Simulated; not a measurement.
# Os2P4, r2SCAN: a self-consistent calculation at fixed positions

Program: an electronic-structure code (development build), plane waves with its own PAW datasets. The cell is strained, with displaced atoms. It was generated, and needn't be a real material. It carries a charge of -2 e.

## Input

Lengths are in Å, energies in eV and positions fractional. Keys for the starting density, mixing and convergence are left out.

```yaml
crystal:
  lattice:
    - [5.276508, 0.004071, 0.185943]
    - [0.00471, 6.16757, -0.04826]
    - [0.106375, -0.023862, 2.870749]
  atoms:
    - { symbol: Os, position: [0.969019, 0.981804, 0.042032], spin: 2.0 }
    - { symbol: Os, position: [0.528972, 0.483732, 0.599975], spin: -2.0 }
    - { symbol: P, position: [0.175199, 0.419385, 0.107794] }
    - { symbol: P, position: [0.842976, 0.620297, 0.998476] }
    - { symbol: P, position: [0.633376, 0.141941, 0.629851] }
    - { symbol: P, position: [0.371141, 0.851025, 0.55667] }
kpoints:
  mp_grid: { grid: [4, 3, 6], shift: [0.5, 0.0, 0.0] }
magnetization:
  spin_polarized: true
scf:
  occupations: { method: gaussian, width: 0.0263 }
hamiltonian:
  pseudopotentials: { kind: paw }
  xc: r2scan
total_charge: -2
basis:
  ecutwfc: 500
```

## Result

- Free energy: -25803.1185 eV per cell, -4300.5197 eV per atom (its zero depends on the PAW datasets)
- Energy extrapolated to zero smearing: -25803.1178 eV per cell
- Valence electrons: 54
- k-points at the start of the run: 36
- Spin: collinear
- Total spin moment of the cell: about -0.1 μB

Electrons near each atom are the smooth valence density's integral over a sphere (radii in Å: Os 1.40, P 1.39). The spheres may overlap, only waves up to 11 Å⁻¹ are summed, and the values aren't ionic charges. The spin moments are the program's own, from other spheres that don't overlap.

| Atom | Electrons | Spin moment, μB |
|---|---|---|
| Os 1 | 15.20 | -0.01 |
| Os 2 | 15.83 | -0.02 |
| P 3 | 5.14 | -0.01 |
| P 4 | 5.47 | -0.01 |
| P 5 | 5.34 | 0.00 |
| P 6 | 4.90 | -0.01 |

Long-wave Fourier components of the smooth valence density, as the integral over the cell of the density times exp(-iG·r), in electrons:

| h k l | d, Å | Re | Im |
|---|---|---|---|
| 0 1 0 | 6.167 | -1.48 | 1.05 |
| 1 0 0 | 5.266 | -1.24 | 4.83 |
| 1 1 0 | 4.009 | 18.4 | 3.54 |
| 1 -1 0 | 4.000 | 17.7 | -2.04 |
| 0 2 0 | 3.083 | 18.5 | 3.85 |
| 0 0 1 | 2.865 | 1.64 | 3.65 |
| 1 2 0 | 2.664 | 3.94 | 2.45 |
| 1 -2 0 | 2.658 | -2.57 | 2.51 |
| 2 0 0 | 2.633 | 13.2 | 0.34 |
| 0 1 -1 | 2.615 | 10.1 | 6.81 |
| 1 0 1 | 2.597 | 14.6 | -7.06 |
| 0 1 1 | 2.582 | 11.4 | -3.43 |
| 1 0 -1 | 2.444 | 15.7 | 7.57 |
| 2 1 0 | 2.424 | -2.67 | 5.38 |

This state isn't known to be the ground state.
